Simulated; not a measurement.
# O8Sm4AuLi, r2SCAN: a self-consistent calculation at fixed positions

Program: an electronic-structure code (development build), plane waves with its own PAW datasets. The cell is a known structure type with other elements put in, at an estimated volume. It was generated, and needn't be a real material.

## Input

Lengths are in Å, energies in eV and positions fractional. Keys for the starting density, mixing and convergence are left out.

```yaml
crystal:
  lattice:
    - [-5.68815126, 0.0, 0.0]
    - [0.0, -5.68213589, 0.0]
    - [0.0, 2.84106794, 6.14667293]
  atoms:
    - { symbol: O, position: [0.747, 0.7532, 0.0] }
    - { symbol: O, position: [0.253, 0.2468, 0.0] }
    - { symbol: O, position: [0.747, 0.2468, 0.0] }
    - { symbol: O, position: [0.253, 0.7532, 0.0] }
    - { symbol: Sm, position: [0.0, 0.14907, 0.29814] }
    - { symbol: Sm, position: [0.0, 0.85093, 0.70186] }
    - { symbol: Sm, position: [0.5, 0.35036, 0.70072] }
    - { symbol: Sm, position: [0.5, 0.64964, 0.29928] }
    - { symbol: Au, position: [0.5, 0.0, 0.0] }
    - { symbol: O, position: [0.7508, 0.0, 0.5] }
    - { symbol: O, position: [0.2492, 0.5, 0.5] }
    - { symbol: O, position: [0.2492, 0.0, 0.5] }
    - { symbol: O, position: [0.7508, 0.5, 0.5] }
    - { symbol: Li, position: [0.0, 0.5, 0.0] }
kpoints:
  mp_grid: { grid: [3, 4, 3], shift: [0.5, 0.5, 0.0] }
magnetization:
  spin_polarized: false
scf:
  occupations: { method: fermi_dirac }
  lower_state_search: standard
hamiltonian:
  pseudopotentials: { kind: paw }
  xc: r2scan
basis:
  ecutwfc: 500
```

## Result

- Free energy: -50948.0816 eV per cell, -3639.1487 eV per atom (its zero depends on the PAW datasets)
- Energy extrapolated to zero smearing: -50947.5915 eV per cell
- Valence electrons: 134
- k-points at the start of the run: 12
- Spin: not polarised

Electrons near each atom are the smooth valence density's integral over a sphere (radii in Å: O 0.95, Sm 1.40, Au 1.40, Li 1.40). The spheres may overlap, only waves up to 11 Å⁻¹ are summed, and the values aren't ionic charges.

| Atom | Electrons |
|---|---|
| O 1 | 5.68 |
| O 2 | 5.68 |
| O 3 | 5.68 |
| O 4 | 5.68 |
| Sm 5 | 13.61 |
| Sm 6 | 13.61 |
| Sm 7 | 13.61 |
| Sm 8 | 13.61 |
| Au 9 | 18.37 |
| O 10 | 5.70 |
| O 11 | 5.70 |
| O 12 | 5.70 |
| O 13 | 5.70 |
| Li 14 | 3.20 |

Long-wave Fourier components of the smooth valence density, as its integral over the cell times exp(-iG·r), in electrons:

| h k l | d, Å | Re | Im |
|---|---|---|---|
| 0 0 1 | 6.147 | 2.86 | 0.00 |
| 1 0 0 | 5.688 | -14.1 | 0.00 |
| 0 1 0 | 5.158 | 13.9 | 0.00 |
| 0 1 -1 | 5.158 | 13.9 | 0.00 |
| 1 0 1 | 4.175 | -12.6 | 0.00 |
| 1 0 -1 | 4.175 | -12.6 | 0.00 |
| 1 1 -1 | 3.821 | 9.11 | 0.00 |
| 1 -1 1 | 3.821 | 9.11 | 0.00 |
| 1 1 0 | 3.821 | 9.11 | 0.00 |
| 1 -1 0 | 3.821 | 9.11 | 0.00 |
| 0 1 -2 | 3.324 | 10.9 | 0.00 |
| 0 1 1 | 3.324 | 10.9 | 0.00 |
| 0 0 2 | 3.073 | 21.8 | 0.00 |
| 1 1 1 | 2.870 | -44.2 | 0.00 |

This state isn't known to be the ground state.
